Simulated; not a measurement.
# Lu2Te2O2, a composed functional: a self-consistent calculation at fixed positions

Program: an electronic-structure code (development build), plane waves with its own PAW datasets. The cell is a known structure type with other elements put in, at an estimated volume, with no exact symmetry. It was generated, and needn't be a real material.

## Input

Lengths are in Å, energies in eV and positions fractional. Keys for the starting density, mixing and convergence are left out.

```yaml
crystal:
  lattice:
    - [3.82994879, 0.04185078, -0.07309884]
    - [0.04185078, 3.94937047, 0.04659252]
    - [-0.13366764, 0.08520015, 7.26344872]
  atoms:
    - { symbol: Lu, position: [0.214534, 0.249959, 0.178416] }
    - { symbol: Lu, position: [0.728364, 0.75316, 0.820128] }
    - { symbol: Te, position: [0.264862, 0.259209, 0.648672] }
    - { symbol: Te, position: [0.7553, 0.739194, 0.373445] }
    - { symbol: O, position: [0.768309, 0.239875, 0.015296] }
    - { symbol: O, position: [0.248878, 0.800168, 0.015099] }
kpoints:
  mp_grid: { grid: [5, 5, 3], shift: [0.0, 0.5, 0.0] }
magnetization:
  spin_polarized: false
scf:
  occupations: { method: gaussian, width: 0.0125 }
  lower_state_search: "off"
hamiltonian:
  pseudopotentials: { kind: paw }
  xc: { exchange: r2scan, correlation: pbesol }
basis:
  ecutwfc: 500
```

## Result

- Free energy: -44666.9229 eV per cell, -7444.4871 eV per atom (its zero depends on the PAW datasets)
- Energy extrapolated to zero smearing: -44666.9227 eV per cell
- Valence electrons: 94
- k-points at the start of the run: 38
- Spin: not polarised

Electrons near each atom are the smooth valence density's integral over a sphere (radii in Å: Lu 1.40, Te 1.40, O 0.95). The spheres may overlap, only waves up to 11 Å⁻¹ are summed, and the values aren't ionic charges.

| Atom | Electrons |
|---|---|
| Lu 1 | 23.08 |
| Lu 2 | 22.85 |
| Te 3 | 14.25 |
| Te 4 | 14.20 |
| O 5 | 5.74 |
| O 6 | 5.71 |

Long-wave Fourier components of the smooth valence density, as its integral over the cell times exp(-iG·r), in electrons:

| h k l | d, Å | Re | Im |
|---|---|---|---|
| 0 0 1 | 7.258 | 12.8 | 0.27 |
| 0 1 0 | 3.948 | 0.88 | -0.28 |
| 1 0 0 | 3.827 | 1.60 | 0.32 |
| 0 0 2 | 3.629 | -17.3 | -1.73 |
| 0 1 1 | 3.504 | -14.7 | -1.34 |
| 1 0 -1 | 3.440 | 18.5 | 5.86 |
| 0 1 -1 | 3.433 | 20.3 | -1.69 |
| 1 0 1 | 3.334 | -15.1 | -8.14 |
| 1 1 0 | 2.779 | -41.1 | -6.08 |
| 1 -1 0 | 2.718 | 40.5 | 4.33 |
| 0 1 2 | 2.704 | -40.2 | 1.77 |
| 1 0 -2 | 2.685 | 41.0 | 5.45 |
| 0 1 -2 | 2.640 | 42.6 | 2.08 |
| 1 1 -1 | 2.604 | 8.06 | -2.55 |

This state isn't known to be the ground state.
